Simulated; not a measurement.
# V2Ca2N2, PBEsol: a self-consistent calculation at fixed positions

Program: an electronic-structure code (development build), plane waves with its own PAW datasets. The cell is a known structure type with other elements put in, at an estimated volume. It was generated, and needn't be a real material.

## Input

Lengths are in Å, energies in eV and positions fractional. Keys for the starting density, mixing and convergence are left out.

```yaml
crystal:
  lattice:
    - [3.45006978, 0.0, 0.0]
    - [0.0, 3.45006978, 0.0]
    - [0.0, 0.0, 7.30409835]
  atoms:
    - { symbol: V, position: [0.0, 0.5, 0.0839], spin: 2, spin_axis: [-0.65668, 0.73817, 0.1545] }
    - { symbol: V, position: [0.5, 0.0, 0.9161], spin: 2, spin_axis: [0.61547, 0.29449, -0.73108] }
    - { symbol: Ca, position: [0.0, 0.5, 0.6503] }
    - { symbol: Ca, position: [0.5, 0.0, 0.3497] }
    - { symbol: "N", position: [0.0, 0.5, 0.33] }
    - { symbol: "N", position: [0.5, 0.0, 0.67] }
kpoints:
  mp_grid: { grid: [5, 5, 3], shift: [0.0, 0.0, 0.5] }
magnetization:
  noncollinear: true
  spin_orbit: false
scf:
  occupations: { method: fermi_dirac }
hamiltonian:
  pseudopotentials: { kind: paw }
  xc: pbesol
basis:
  ecutwfc: 420
```

## Result

- Free energy: -10119.1762 eV per cell, -1686.5294 eV per atom (its zero depends on the PAW datasets)
- Energy extrapolated to zero smearing: -10119.1170 eV per cell
- Valence electrons: 56
- k-points at the start of the run: 12
- Spin: spinor wavefunctions, with every site's spin moment under 0.01 μB

Electrons near each atom are the smooth valence density's integral over a sphere (radii in Å: V 1.40, Ca 1.40, N 1.02). The spheres may overlap, only waves up to 11 Å⁻¹ are summed, and the values aren't ionic charges.

| Atom | Electrons |
|---|---|
| V 1 | 12.58 |
| V 2 | 12.58 |
| Ca 3 | 8.78 |
| Ca 4 | 8.78 |
| N 5 | 4.92 |
| N 6 | 4.92 |

Long-wave Fourier components of the smooth valence density, as its integral over the cell times exp(-iG·r), in electrons:

| h k l | d, Å | Re | Im |
|---|---|---|---|
| 0 0 1 | 7.304 | 5.71 | 0.00 |
| 0 0 2 | 3.652 | 1.00 | 0.00 |
| 0 1 1 | 3.120 | 0.00 | 5.38 |
| 0 1 -1 | 3.120 | 0.00 | -5.38 |
| 1 0 1 | 3.120 | 0.00 | -5.38 |
| 1 0 -1 | 3.120 | 0.00 | 5.38 |
| 0 1 2 | 2.508 | 0.00 | 16.7 |
| 0 1 -2 | 2.508 | 0.00 | -16.7 |
| 1 0 2 | 2.508 | 0.00 | -16.7 |
| 1 0 -2 | 2.508 | 0.00 | 16.7 |
| 1 1 0 | 2.440 | -28.8 | 0.00 |
| 1 -1 0 | 2.440 | -28.8 | 0.00 |
| 0 0 3 | 2.435 | 14.5 | 0.00 |
| 1 1 1 | 2.314 | -3.67 | 0.00 |

This state isn't known to be the ground state.
